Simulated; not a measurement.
# TiNaI2, a composed functional: a self-consistent calculation at fixed positions

Program: an electronic-structure code (development build), plane waves with its own PAW datasets. The cell is a known structure type with other elements put in, then strained and with its atoms displaced. It was generated, and needn't be a real material.

## Input

Lengths are in Å, energies in eV and positions fractional. Keys for the starting density, mixing and convergence are left out.

```yaml
crystal:
  lattice:
    - [2.104658, 3.574798, -0.005593]
    - [-2.017264, 3.524341, 0.038166]
    - [-2.132931, 1.195147, 8.127351]
  atoms:
    - { symbol: Ti, position: [0.924298, 0.017503, 0.97914] }
    - { symbol: Na, position: [0.500898, 0.026299, 0.48719] }
    - { symbol: I, position: [0.332653, 0.47374, 0.843266] }
    - { symbol: I, position: [0.803439, 0.593152, 0.194467] }
kpoints:
  mp_grid: { grid: [3, 3, 1], shift: [0, 0, 0] }
magnetization:
  spin_polarized: false
scf:
  occupations: { method: fermi_dirac, width: 0.0133 }
hamiltonian:
  pseudopotentials: { kind: paw }
  xc:
    exchange: pbe
    correlation: pbe
    exx: { coeff: 0.444, omega: 0.292 }
basis:
  ecutwfc: 420
```

## Result

The hybrid ran on the mesh above. Its free energy and density were then corrected to a 5×5×3 mesh, by adding the change that a PBE run showed between the two meshes.

- Free energy: -19026.9550 eV per cell, -4756.7388 eV per atom (its zero depends on the PAW datasets)
- Valence electrons: 55
- k-points at the start of the run: 5
- Spin: not polarised

Electrons near each atom are the smooth valence density's integral over a sphere (radii in Å: Ti 1.40, Na 1.40, I 1.40). The spheres may overlap, only waves up to 11 Å⁻¹ are summed, and the values aren't ionic charges.

| Atom | Electrons |
|---|---|
| Ti 1 | 11.38 |
| Na 2 | 8.17 |
| I 3 | 15.43 |
| I 4 | 15.27 |

Long-wave Fourier components of the smooth valence density, as its integral over the cell times exp(-iG·r), in electrons:

| h k l | d, Å | Re | Im |
|---|---|---|---|
| 0 0 1 | 8.098 | 16.6 | -0.88 |
| 0 0 2 | 4.049 | 1.31 | 7.01 |
| 1 0 0 | 3.556 | -1.59 | 4.79 |
| 1 1 0 | 3.507 | -4.38 | 8.08 |
| 0 1 1 | 3.501 | -0.78 | 1.49 |
| 1 0 -1 | 3.467 | -5.47 | 8.66 |
| 1 1 1 | 3.415 | -2.08 | 18.5 |
| 0 1 0 | 3.365 | -5.42 | 2.34 |
| 0 1 2 | 3.080 | 29.8 | -6.39 |
| 1 0 1 | 3.079 | 27.7 | -4.26 |
| 1 1 -1 | 3.051 | 26.9 | -7.23 |
| 1 0 -2 | 2.913 | -13.9 | 5.53 |
| 1 1 2 | 2.879 | -8.43 | 13.4 |
| 0 1 -1 | 2.823 | -13.7 | 1.25 |

A later search on this cell and these settings reached a state 43 meV per atom lower, so the state above isn't the ground state.
